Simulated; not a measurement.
# Mn8La4Cu4, PBE: a self-consistent calculation at fixed positions

Program: an electronic-structure code (development build), plane waves with its own PAW datasets. The cell is a known structure type with other elements put in, at an estimated volume. It was generated, and needn't be a real material.

## Input

Lengths are in Å, energies in eV and positions fractional. Keys for the starting density, mixing and convergence are left out.

```yaml
crystal:
  lattice:
    - [6.149552, 0.0, 0.0]
    - [0.0, 6.842191, 0.0]
    - [-0.85695, 0.0, 6.445694]
  atoms:
    - { symbol: Mn, position: [0.58664, 0.27418, 0.00057] }
    - { symbol: Mn, position: [0.41336, 0.77418, 0.49943] }
    - { symbol: Mn, position: [0.41336, 0.72582, 0.99943] }
    - { symbol: Mn, position: [0.58664, 0.22582, 0.50057] }
    - { symbol: La, position: [0.30828, 0.04995, 0.19935] }
    - { symbol: La, position: [0.69172, 0.54995, 0.30065] }
    - { symbol: La, position: [0.69172, 0.95005, 0.80065] }
    - { symbol: La, position: [0.30828, 0.45005, 0.69935] }
    - { symbol: Mn, position: [0.09587, 0.38951, 0.27735] }
    - { symbol: Mn, position: [0.90413, 0.88951, 0.22265] }
    - { symbol: Mn, position: [0.90413, 0.61049, 0.72265] }
    - { symbol: Mn, position: [0.09587, 0.11049, 0.77735] }
    - { symbol: Cu, position: [0.072, 0.6621, 0.0522] }
    - { symbol: Cu, position: [0.928, 0.1621, 0.4478] }
    - { symbol: Cu, position: [0.928, 0.3379, 0.9478] }
    - { symbol: Cu, position: [0.072, 0.8379, 0.5522] }
kpoints:
  mp_grid: { grid: [3, 3, 3], shift: [0.0, 0.0, 0.0] }
magnetization:
  spin_polarized: false
scf:
  occupations: { method: fermi_dirac }
  lower_state_search: "off"
hamiltonian:
  pseudopotentials: { kind: paw }
  xc: pbe
basis:
  ecutwfc: 420
```

## Result

- Free energy: -82671.7997 eV per cell, -5166.9875 eV per atom (its zero depends on the PAW datasets)
- Energy extrapolated to zero smearing: -82671.1155 eV per cell
- Valence electrons: 240
- k-points at the start of the run: 10
- Spin: not polarised

Electrons near each atom are the smooth valence density's integral over a sphere (radii in Å: Mn 1.40, La 1.40, Cu 1.40). The spheres may overlap, only waves up to 11 Å⁻¹ are summed, and the values aren't ionic charges.

| Atom | Electrons |
|---|---|
| Mn 1 | 14.61 |
| Mn 2 | 14.61 |
| Mn 3 | 14.61 |
| Mn 4 | 14.61 |
| La 5 | 8.63 |
| La 6 | 8.63 |
| La 7 | 8.63 |
| La 8 | 8.63 |
| Mn 9 | 14.66 |
| Mn 10 | 14.66 |
| Mn 11 | 14.66 |
| Mn 12 | 14.66 |
| Cu 13 | 19.09 |
| Cu 14 | 19.09 |
| Cu 15 | 19.09 |
| Cu 16 | 19.09 |

Long-wave Fourier components of the smooth valence density, as its integral over the cell times exp(-iG·r), in electrons:

| h k l | d, Å | Re | Im |
|---|---|---|---|
| 1 0 0 | 6.096 | 49.8 | 0.00 |
| 0 1 1 | 4.692 | -26.1 | 0.00 |
| 0 1 -1 | 4.692 | -26.1 | 0.00 |
| 1 1 0 | 4.551 | 24.6 | 0.00 |
| 1 -1 0 | 4.551 | -24.6 | 0.00 |
| 1 1 -1 | 3.903 | -25.1 | 0.00 |
| 1 -1 -1 | 3.903 | -25.1 | 0.00 |
| 1 1 1 | 3.557 | -12.7 | 0.00 |
| 1 -1 1 | 3.557 | -12.7 | 0.00 |
| 0 2 0 | 3.421 | -46.3 | 0.00 |
| 0 0 2 | 3.223 | 35.3 | 0.00 |
| 2 0 0 | 3.048 | 58.5 | 0.00 |
| 0 2 1 | 3.022 | 14.8 | 0.00 |
| 0 2 -1 | 3.022 | -14.8 | 0.00 |

This state isn't known to be the ground state.
